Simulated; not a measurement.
# FeAlF5, a composed functional: a self-consistent calculation at fixed positions

Program: an electronic-structure code (development build), plane waves with its own PAW datasets. The cell is strained, with displaced atoms. It was generated, and needn't be a real material.

## Input

Lengths are in Å, energies in eV and positions fractional. Keys for the starting density, mixing and convergence are left out.

```yaml
crystal:
  lattice:
    - [-0.00071, 0.002026, 3.48785]
    - [3.642894, -3.039416, 1.741417]
    - [3.643791, 3.03964, -1.7429]
  atoms:
    - { symbol: Fe, position: [0.954515, 0.998757, 0.960979] }
    - { symbol: Al, position: [0.026527, 0.477835, 0.513588] }
    - { symbol: F, position: [0.069804, 0.748866, 0.744548] }
    - { symbol: F, position: [0.988448, 0.268537, 0.230143] }
    - { symbol: F, position: [0.51082, 0.480392, 0.511399] }
    - { symbol: F, position: [0.68103, 0.781313, 0.193232] }
    - { symbol: F, position: [0.25419, 0.196057, 0.80465] }
kpoints:
  mp_grid: { grid: [6, 4, 4], shift: [0.5, 0.0, 0.0] }
magnetization:
  spin_polarized: false
scf:
  occupations: { method: gaussian, width: 0.0408 }
  lower_state_search: "off"
hamiltonian:
  pseudopotentials: { kind: paw }
  xc:
    exchange: { pbe: { weight: 1.0, kappa: 1.139, mu: 0.2171 } }
    correlation: pbe
basis:
  ecutwfc: 420
```

## Result

- Free energy: -9070.5944 eV per cell, -1295.7992 eV per atom (its zero depends on the PAW datasets)
- Energy extrapolated to zero smearing: -9070.5904 eV per cell
- Valence electrons: 54
- k-points at the start of the run: 48
- Spin: not polarised

Electrons near each atom are the smooth valence density's integral over a sphere (radii in Å: Fe 1.40, Al 1.40, F 0.96). The spheres may overlap, only waves up to 11 Å⁻¹ are summed, and the values aren't ionic charges.

| Atom | Electrons |
|---|---|
| Fe 1 | 16.09 |
| Al 2 | 4.90 |
| F 3 | 6.85 |
| F 4 | 6.79 |
| F 5 | 6.88 |
| F 6 | 6.73 |
| F 7 | 6.81 |

Long-wave Fourier components of the smooth valence density, as its integral over the cell times exp(-iG·r), in electrons:

| h k l | d, Å | Re | Im |
|---|---|---|---|
| 0 0 1 | 4.669 | 10.4 | 3.82 |
| 0 1 0 | 4.669 | 8.49 | -0.57 |
| 0 1 1 | 3.643 | 18.5 | 4.08 |
| 1 0 -1 | 3.147 | 3.62 | -1.01 |
| 1 1 0 | 3.146 | 7.62 | 0.15 |
| 0 1 -1 | 3.041 | 18.8 | -3.55 |
| 1 0 0 | 3.027 | 13.9 | 1.12 |
| 1 1 -1 | 3.024 | 12.7 | -4.66 |
| 0 0 2 | 2.334 | -3.09 | 2.33 |
| 0 2 0 | 2.334 | -2.81 | 1.21 |
| 1 -1 -1 | 2.329 | -4.92 | 2.52 |
| 1 1 1 | 2.328 | -7.93 | 5.70 |
| 1 0 -2 | 2.327 | -7.81 | -0.07 |
| 1 2 0 | 2.326 | -6.71 | 3.79 |

This state isn't known to be the ground state.
